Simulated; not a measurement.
# Cs2Ho2Zn2Ir6, PBE: a self-consistent calculation at fixed positions

Program: an electronic-structure code (development build), plane waves with its own PAW datasets. The cell is a known structure type with other elements put in, then strained and with its atoms displaced. It was generated, and needn't be a real material.

## Input

Lengths are in Å, energies in eV and positions fractional. Keys for the starting density, mixing and convergence are left out.

```yaml
crystal:
  lattice:
    - [4.016543, 0.063608, 0.111388]
    - [1.886749, -7.612582, 0.01116]
    - [-0.294806, -0.061694, -10.378696]
  atoms:
    - { symbol: Cs, position: [0.748698, 0.49721, 0.745523] }
    - { symbol: Cs, position: [0.26212, 0.484379, 0.259476] }
    - { symbol: Ho, position: [0.00557, 0.990947, 0.997216] }
    - { symbol: Ho, position: [0.013172, 0.989, 0.494059] }
    - { symbol: Zn, position: [0.481752, 0.069619, 0.737449] }
    - { symbol: Zn, position: [0.551689, 0.918104, 0.260967] }
    - { symbol: Ir, position: [0.398983, 0.236268, 0.932703] }
    - { symbol: Ir, position: [0.599057, 0.729937, 0.439782] }
    - { symbol: Ir, position: [0.637065, 0.769478, 0.046635] }
    - { symbol: Ir, position: [0.38303, 0.260405, 0.55215] }
    - { symbol: Ir, position: [0.037929, 0.899361, 0.747802] }
    - { symbol: Ir, position: [0.889896, 0.120994, 0.237996] }
kpoints:
  mp_grid: { grid: [5, 3, 2], shift: [0.0, 0.5, 0.0] }
magnetization:
  spin_polarized: false
scf:
  occupations: { method: fermi_dirac }
  lower_state_search: "off"
hamiltonian:
  pseudopotentials: { kind: paw }
  xc: pbe
basis:
  ecutwfc: 420
```

## Result

- Free energy: -112213.5794 eV per cell, -9351.1316 eV per atom (its zero depends on the PAW datasets)
- Energy extrapolated to zero smearing: -112212.7492 eV per cell
- Valence electrons: 186
- k-points at the start of the run: 16
- Spin: not polarised

Electrons near each atom are the smooth valence density's integral over a sphere (radii in Å: Cs 1.40, Ho 1.40, Zn 1.40, Ir 1.40). The spheres may overlap, only waves up to 11 Å⁻¹ are summed, and the values aren't ionic charges.

| Atom | Electrons |
|---|---|
| Cs 1 | 6.70 |
| Cs 2 | 6.70 |
| Ho 3 | 19.26 |
| Ho 4 | 19.06 |
| Zn 5 | 11.88 |
| Zn 6 | 11.72 |
| Ir 7 | 15.74 |
| Ir 8 | 15.79 |
| Ir 9 | 15.79 |
| Ir 10 | 15.72 |
| Ir 11 | 15.92 |
| Ir 12 | 15.82 |

Long-wave Fourier components of the smooth valence density, as its integral over the cell times exp(-iG·r), in electrons:

| h k l | d, Å | Re | Im |
|---|---|---|---|
| 0 0 1 | 10.366 | -1.52 | 0.85 |
| 0 1 0 | 7.641 | 68.0 | 0.67 |
| 0 1 1 | 6.182 | 16.5 | 1.48 |
| 0 1 -1 | 6.120 | -5.63 | -1.72 |
| 0 0 2 | 5.183 | 17.1 | 3.44 |
| 0 1 2 | 4.310 | 3.52 | 3.33 |
| 0 1 -2 | 4.269 | 8.43 | 5.46 |
| 1 0 0 | 3.909 | -3.03 | 6.06 |
| 1 1 0 | 3.849 | 4.84 | 6.47 |
| 0 2 0 | 3.821 | 7.45 | 4.64 |
| 1 0 -1 | 3.729 | -13.4 | 3.66 |
| 1 1 -1 | 3.670 | 11.7 | 4.16 |
| 0 2 1 | 3.597 | -7.65 | 3.58 |
| 1 0 1 | 3.591 | 19.4 | 5.59 |

This state isn't known to be the ground state.
